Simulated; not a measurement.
# Ru2LaSi2, PBE: a self-consistent calculation at fixed positions

Program: an electronic-structure code (development build), plane waves with its own PAW datasets. The cell is a known structure type with other elements put in, at an estimated volume. It was generated, and needn't be a real material.

## Input

Lengths are in Å, energies in eV and positions fractional. Keys for the starting density, mixing and convergence are left out.

```yaml
crystal:
  lattice:
    - [0.0, 4.248914, 0.0]
    - [4.248914, 0.0, 0.0]
    - [2.124457, 2.124457, -4.893305]
  atoms:
    - { symbol: Ru, position: [0.75, 0.25, 0.5] }
    - { symbol: Ru, position: [0.25, 0.75, 0.5] }
    - { symbol: La, position: [0.0, 0.0, 0.0] }
    - { symbol: Si, position: [0.371, 0.371, 0.258] }
    - { symbol: Si, position: [0.629, 0.629, 0.742] }
kpoints:
  mp_grid: { grid: [5, 5, 4], shift: [0.5, 0.5, 0.5] }
magnetization:
  spin_polarized: false
scf:
  occupations: { method: fermi_dirac }
  lower_state_search: "off"
hamiltonian:
  pseudopotentials: { kind: paw }
  xc: pbe
basis:
  ecutwfc: 420
```

## Result

- Free energy: -19283.3702 eV per cell, -3856.6740 eV per atom (its zero depends on the PAW datasets)
- Energy extrapolated to zero smearing: -19283.3255 eV per cell
- Valence electrons: 51
- k-points at the start of the run: 30
- Spin: not polarised

Electrons near each atom are the smooth valence density's integral over a sphere (radii in Å: Ru 1.40, La 1.40, Si 1.40). The spheres may overlap, only waves up to 11 Å⁻¹ are summed, and the values aren't ionic charges.

| Atom | Electrons |
|---|---|
| Ru 1 | 15.35 |
| Ru 2 | 15.35 |
| La 3 | 8.25 |
| Si 4 | 3.82 |
| Si 5 | 3.82 |

Long-wave Fourier components of the smooth valence density, as its integral over the cell times exp(-iG·r), in electrons:

| h k l | d, Å | Re | Im |
|---|---|---|---|
| 0 0 1 | 4.893 | -19.3 | 0.00 |
| 0 1 0 | 3.897 | 3.20 | 0.00 |
| 0 1 1 | 3.897 | 3.20 | 0.00 |
| 1 0 0 | 3.897 | 3.20 | 0.00 |
| 1 0 1 | 3.897 | 3.20 | 0.00 |
| 1 1 1 | 3.004 | -13.2 | 0.00 |
| 1 -1 0 | 3.004 | -13.2 | 0.00 |
| 0 1 2 | 2.587 | 3.97 | 0.00 |
| 0 1 -1 | 2.587 | 3.98 | 0.00 |
| 1 0 2 | 2.587 | 3.97 | 0.00 |
| 1 0 -1 | 2.587 | 3.98 | 0.00 |
| 1 1 0 | 2.560 | 19.2 | 0.00 |
| 1 1 2 | 2.560 | 19.2 | 0.00 |
| 1 -1 1 | 2.560 | 19.2 | 0.00 |

This state isn't known to be the ground state.
